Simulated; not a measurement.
# Cs2Pd2Se2, a composed functional: a self-consistent calculation at fixed positions

Program: an electronic-structure code (development build), plane waves with its own PAW datasets. The cell is a known structure type with other elements put in, at an estimated volume. It was generated, and needn't be a real material.

## Input

Lengths are in Å, energies in eV and positions fractional. Keys for the starting density, mixing and convergence are left out.

```yaml
crystal:
  lattice:
    - [6.021022, 0.0, 0.0]
    - [0.0, 5.164061, 0.0]
    - [0.0, 0.0, 6.952627]
  atoms:
    - { symbol: Cs, position: [0.25, 0.5, 0.7107], spin: 0.0 }
    - { symbol: Cs, position: [0.75, 0.5, 0.2893], spin: 0.0 }
    - { symbol: Pd, position: [0.0, 0.0, 0.0], spin: 1.0 }
    - { symbol: Pd, position: [0.5, 0.0, 0.0], spin: 1.0 }
    - { symbol: Se, position: [0.25, 0.0, 0.2907], spin: 0.0 }
    - { symbol: Se, position: [0.75, 0.0, 0.7093], spin: 0.0 }
kpoints:
  mp_grid: { grid: [2, 2, 2], shift: [0, 0, 0] }
magnetization:
  spin_polarized: true
scf:
  occupations: { method: fermi_dirac, width: 0.1162 }
hamiltonian:
  pseudopotentials: { kind: paw }
  xc:
    exchange: pbe
    correlation: pbe
    exx: [{ coeff: 0.162, omega: 0.596 }, { coeff: 0.033 }]
basis:
  ecutwfc: 420
```

## Result

The hybrid ran on the mesh above. Its free energy and density were then corrected to a 3×4×3 mesh, by adding the change that a PBE run showed between the two meshes.

- Free energy: -36239.5495 eV per cell, -6039.9249 eV per atom (its zero depends on the PAW datasets)
- Valence electrons: 86
- k-points at the start of the run: 8
- Spin: collinear
- Total spin moment of the cell: about 0.6 μB

Electrons near each atom are the smooth valence density's integral over a sphere (radii in Å: Cs 1.40, Pd 1.40, Se 1.40). The spheres may overlap, only waves up to 11 Å⁻¹ are summed, and the values aren't ionic charges. The spin moments are the program's own, from other spheres that don't overlap.

| Atom | Electrons | Spin moment, μB |
|---|---|---|
| Cs 1 | 6.68 | 0.00 |
| Cs 2 | 6.68 | 0.00 |
| Pd 3 | 17.17 | 0.12 |
| Pd 4 | 17.17 | 0.12 |
| Se 5 | 14.94 | 0.10 |
| Se 6 | 14.94 | 0.10 |

Long-wave Fourier components of the smooth valence density, as its integral over the cell times exp(-iG·r), in electrons:

| h k l | d, Å | Re | Im |
|---|---|---|---|
| 0 0 1 | 6.953 | 22.1 | 0.00 |
| 0 1 0 | 5.164 | 46.9 | 0.00 |
| 1 0 1 | 4.551 | -15.5 | 0.00 |
| 1 0 -1 | 4.551 | 15.5 | 0.00 |
| 0 1 1 | 4.146 | 24.2 | 0.00 |
| 0 1 -1 | 4.146 | 24.2 | 0.00 |
| 0 0 2 | 3.476 | -1.71 | 0.00 |
| 1 1 1 | 3.414 | -29.9 | 0.00 |
| 1 1 -1 | 3.414 | 29.9 | 0.00 |
| 1 -1 1 | 3.414 | -29.9 | 0.00 |
| 1 -1 -1 | 3.414 | 29.9 | 0.00 |
| 1 0 2 | 3.011 | 7.84 | 0.00 |
| 1 0 -2 | 3.011 | -7.84 | 0.00 |
| 2 0 0 | 3.010 | -4.42 | 0.00 |

This state isn't known to be the ground state.
